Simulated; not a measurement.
# Tl4Se4, HSE06: a self-consistent calculation at fixed positions

Program: an electronic-structure code (development build), plane waves with its own PAW datasets. The cell matches entry 1010454 of the Crystallography Open Database, at 1.041 times its volume per atom.

## Input

Lengths are in Å, energies in eV and positions fractional. Keys for the starting density, mixing and convergence are left out.

```yaml
crystal:
  lattice:
    - [-4.06433922, 4.06433922, 3.54742825]
    - [4.06433922, -4.06433922, 3.54742825]
    - [4.06433922, 4.06433922, -3.54742825]
  atoms:
    - { symbol: Tl, position: [0.25, 0.25, 0.0] }
    - { symbol: Tl, position: [0.75, 0.75, 0.0] }
    - { symbol: Tl, position: [0.75, 0.25, 0.5] }
    - { symbol: Tl, position: [0.25, 0.75, 0.5] }
    - { symbol: Se, position: [0.679, 0.179, 0.858] }
    - { symbol: Se, position: [0.179, 0.321, 0.5] }
    - { symbol: Se, position: [0.321, 0.821, 0.142] }
    - { symbol: Se, position: [0.821, 0.679, 0.5] }
kpoints:
  mp_grid: { grid: [2, 2, 2], shift: [0, 0, 0] }
magnetization:
  spin_polarized: false
scf:
  occupations: { method: methfessel_paxton, width: 0.0197 }
hamiltonian:
  pseudopotentials: { kind: paw }
  xc: hse06
basis:
  ecutwfc: 420
```

## Result

The hybrid ran on the mesh above. Its free energy and density were then corrected to a 4×4×3 mesh, by adding the change that a PBE run showed between the two meshes.

- Free energy: -67675.1213 eV per cell, -8459.3902 eV per atom (its zero depends on the PAW datasets)
- Valence electrons: 116
- k-points at the start of the run: 4
- Spin: not polarised

Electrons near each atom are the smooth valence density's integral over a sphere (radii in Å: Tl 1.40, Se 1.40). The spheres may overlap, only waves up to 11 Å⁻¹ are summed, and the values aren't ionic charges.

| Atom | Electrons |
|---|---|
| Tl 1 | 11.14 |
| Tl 2 | 11.14 |
| Tl 3 | 11.25 |
| Tl 4 | 11.25 |
| Se 5 | 14.92 |
| Se 6 | 14.92 |
| Se 7 | 14.92 |
| Se 8 | 14.92 |

Long-wave Fourier components of the smooth valence density, as its integral over the cell times exp(-iG·r), in electrons:

| h k l | d, Å | Re | Im |
|---|---|---|---|
| 0 0 1 | 5.748 | -10.6 | 0.00 |
| 1 -1 0 | 5.748 | -10.6 | 0.00 |
| 1 -1 -1 | 4.064 | 3.59 | 0.00 |
| 1 -1 1 | 4.064 | 3.59 | 0.00 |
| 1 1 -1 | 3.547 | 16.1 | 0.00 |
| 0 1 1 | 3.235 | 32.1 | 0.00 |
| 0 1 -2 | 3.235 | -32.1 | 0.00 |
| 1 0 1 | 3.235 | -32.1 | 0.00 |
| 1 0 -2 | 3.235 | 32.1 | 0.00 |
| 1 -2 0 | 3.235 | -32.1 | 0.00 |
| 1 -2 1 | 3.235 | 32.1 | 0.00 |
| 2 -1 0 | 3.235 | 32.1 | 0.00 |
| 2 -1 -1 | 3.235 | -32.1 | 0.00 |
| 0 2 -1 | 3.019 | -8.20 | 0.00 |

This state isn't known to be the ground state.
